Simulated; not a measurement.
# SrAgHSi, PBEsol with spin-orbit coupling: a self-consistent calculation at fixed positions

Program: an electronic-structure code (development build), plane waves with its own PAW datasets. The cell is a known structure type with other elements put in, at an estimated volume. It was generated, and needn't be a real material.

## Input

Lengths are in Å, energies in eV and positions fractional. Keys for the starting density, mixing and convergence are left out.

```yaml
crystal:
  lattice:
    - [2.140261, 3.70704, 0.0]
    - [-2.140261, 3.70704, 0.0]
    - [0.0, 0.0, 5.112894]
  atoms:
    - { symbol: Sr, position: [0.0, 0.0, 0.0] }
    - { symbol: Ag, position: [0.6667, 0.6666, 0.5494] }
    - { symbol: H, position: [0.6667, 0.6666, 0.9031] }
    - { symbol: Si, position: [0.3333, 0.3334, 0.4444] }
kpoints:
  mp_grid: { grid: [5, 5, 4], shift: [0.0, 0.0, 0.5] }
magnetization:
  noncollinear: true
  spin_orbit: true
scf:
  occupations: { method: fermi_dirac, width: 0.0226 }
hamiltonian:
  pseudopotentials: { kind: paw_fr }
  xc: pbesol
basis:
  ecutwfc: 420
```

## Result

- Free energy: -11655.1013 eV per cell, -2913.7753 eV per atom (its zero depends on the PAW datasets)
- Energy extrapolated to zero smearing: -11655.0994 eV per cell
- Valence electrons: 34
- k-points at the start of the run: 30
- Spin: spinor wavefunctions, with every site's spin moment under 0.01 μB

Electrons near each atom are the smooth valence density's integral over a sphere (radii in Å: Sr 1.40, Ag 1.40, H 0.66, Si 1.40). The spheres may overlap, only waves up to 11 Å⁻¹ are summed, and the values aren't ionic charges.

| Atom | Electrons |
|---|---|
| Sr 1 | 8.02 |
| Ag 2 | 18.25 |
| H 3 | 0.63 |
| Si 4 | 3.14 |

Long-wave Fourier components of the smooth valence density, as its integral over the cell times exp(-iG·r), in electrons:

| h k l | d, Å | Re | Im |
|---|---|---|---|
| 0 0 1 | 5.113 | -10.0 | 4.57 |
| 0 1 0 | 3.707 | -2.69 | 11.7 |
| 1 0 0 | 3.707 | -2.68 | 11.7 |
| 1 1 0 | 3.707 | -2.68 | -11.7 |
| 0 1 1 | 3.001 | 6.80 | -11.0 |
| 0 1 -1 | 3.001 | 14.7 | -7.09 |
| 1 0 1 | 3.001 | 6.79 | -11.0 |
| 1 0 -1 | 3.001 | 14.7 | -7.10 |
| 1 1 1 | 3.001 | 14.7 | 7.10 |
| 1 1 -1 | 3.001 | 6.79 | 11.0 |
| 0 0 2 | 2.556 | 13.2 | -5.45 |
| 1 -1 0 | 2.140 | 12.3 | -0.01 |
| 1 2 0 | 2.140 | 12.3 | 0.01 |
| 2 1 0 | 2.140 | 12.3 | 0.00 |

This state isn't known to be the ground state.
